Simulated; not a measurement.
# K4Ga8W2, r2SCAN +U: a self-consistent calculation at fixed positions

Program: an electronic-structure code (development build), plane waves with its own PAW datasets. The cell is a known structure type with other elements put in, then strained and with its atoms displaced. It was generated, and needn't be a real material.

## Input

Lengths are in Å, energies in eV and positions fractional. Keys for the starting density, mixing and convergence are left out.

```yaml
crystal:
  lattice:
    - [6.433284, 3.936733, -0.007048]
    - [6.428804, -3.929395, -0.000282]
    - [0.070418, 0.005712, -6.576736]
  atoms:
    - { symbol: K, position: [0.643844, 0.948053, 0.766721] }
    - { symbol: K, position: [0.045413, 0.348305, 0.74091] }
    - { symbol: K, position: [0.354511, 0.076175, 0.260911] }
    - { symbol: K, position: [0.936901, 0.654446, 0.249049] }
    - { symbol: Ga, position: [0.272864, 0.982859, 0.87984] }
    - { symbol: Ga, position: [0.010627, 0.73299, 0.636262] }
    - { symbol: Ga, position: [0.731375, 0.012707, 0.143208] }
    - { symbol: Ga, position: [0.98182, 0.270943, 0.372445] }
    - { symbol: W, position: [0.34166, 0.665419, 0.736167] }
    - { symbol: W, position: [0.655684, 0.33879, 0.252772] }
    - { symbol: Ga, position: [0.495206, 0.293367, 0.546665] }
    - { symbol: Ga, position: [0.712393, 0.509103, 0.933782] }
    - { symbol: Ga, position: [0.50804, 0.712091, 0.446714] }
    - { symbol: Ga, position: [0.299187, 0.493405, 0.06322] }
kpoints:
  mp_grid: { grid: [3, 3, 3], shift: [0.0, 0.5, 0.0] }
magnetization:
  spin_polarized: false
scf:
  occupations: { method: fermi_dirac }
  lower_state_search: "off"
hamiltonian:
  pseudopotentials: { kind: paw }
  xc: r2scan
  hubbard:
    projectors: all-electron-ortho-atomic
    sites: [{ species: W, l: d, u_eff: 2.5 }]
basis:
  ecutwfc: 500
```

## Result

- Free energy: -57264.7930 eV per cell, -4090.3424 eV per atom (its zero depends on the PAW datasets)
- Energy extrapolated to zero smearing: -57264.6574 eV per cell
- Valence electrons: 168
- k-points at the start of the run: 14
- Spin: not polarised

Electrons near each atom are the smooth valence density's integral over a sphere (radii in Å: K 1.40, Ga 1.40, W 1.40). The spheres may overlap, only waves up to 11 Å⁻¹ are summed, and the values aren't ionic charges.

| Atom | Electrons |
|---|---|
| K 1 | 8.09 |
| K 2 | 8.10 |
| K 3 | 8.12 |
| K 4 | 8.10 |
| Ga 5 | 12.10 |
| Ga 6 | 12.08 |
| Ga 7 | 12.17 |
| Ga 8 | 12.10 |
| W 9 | 12.57 |
| W 10 | 12.63 |
| Ga 11 | 12.11 |
| Ga 12 | 11.97 |
| Ga 13 | 12.08 |
| Ga 14 | 11.96 |

Eigenvalues of the Hubbard occupation matrices (for one spin):

- W 9 5d: 0.39 0.43 0.53 0.64 0.66
- W 10 5d: 0.40 0.43 0.54 0.64 0.66

Long-wave Fourier components of the smooth valence density, as its integral over the cell times exp(-iG·r), in electrons:

| h k l | d, Å | Re | Im |
|---|---|---|---|
| 1 0 0 | 6.714 | -18.0 | 1.73 |
| 0 1 0 | 6.707 | -16.2 | -0.18 |
| 0 0 1 | 6.577 | -2.18 | -1.07 |
| 1 1 0 | 6.431 | 7.07 | -0.13 |
| 1 0 1 | 4.715 | 20.0 | 1.49 |
| 0 1 1 | 4.706 | -21.2 | 0.50 |
| 0 1 -1 | 4.686 | 26.6 | 1.65 |
| 1 0 -1 | 4.681 | -22.2 | -1.37 |
| 1 1 1 | 4.624 | 2.80 | 0.43 |
| 1 1 -1 | 4.572 | -5.08 | -0.40 |
| 1 -1 0 | 3.933 | -10.8 | -0.84 |
| 2 1 0 | 3.766 | -24.7 | -2.37 |
| 1 2 0 | 3.763 | -24.9 | 1.29 |
| 1 -1 1 | 3.378 | 4.93 | -2.94 |

This state isn't known to be the ground state.
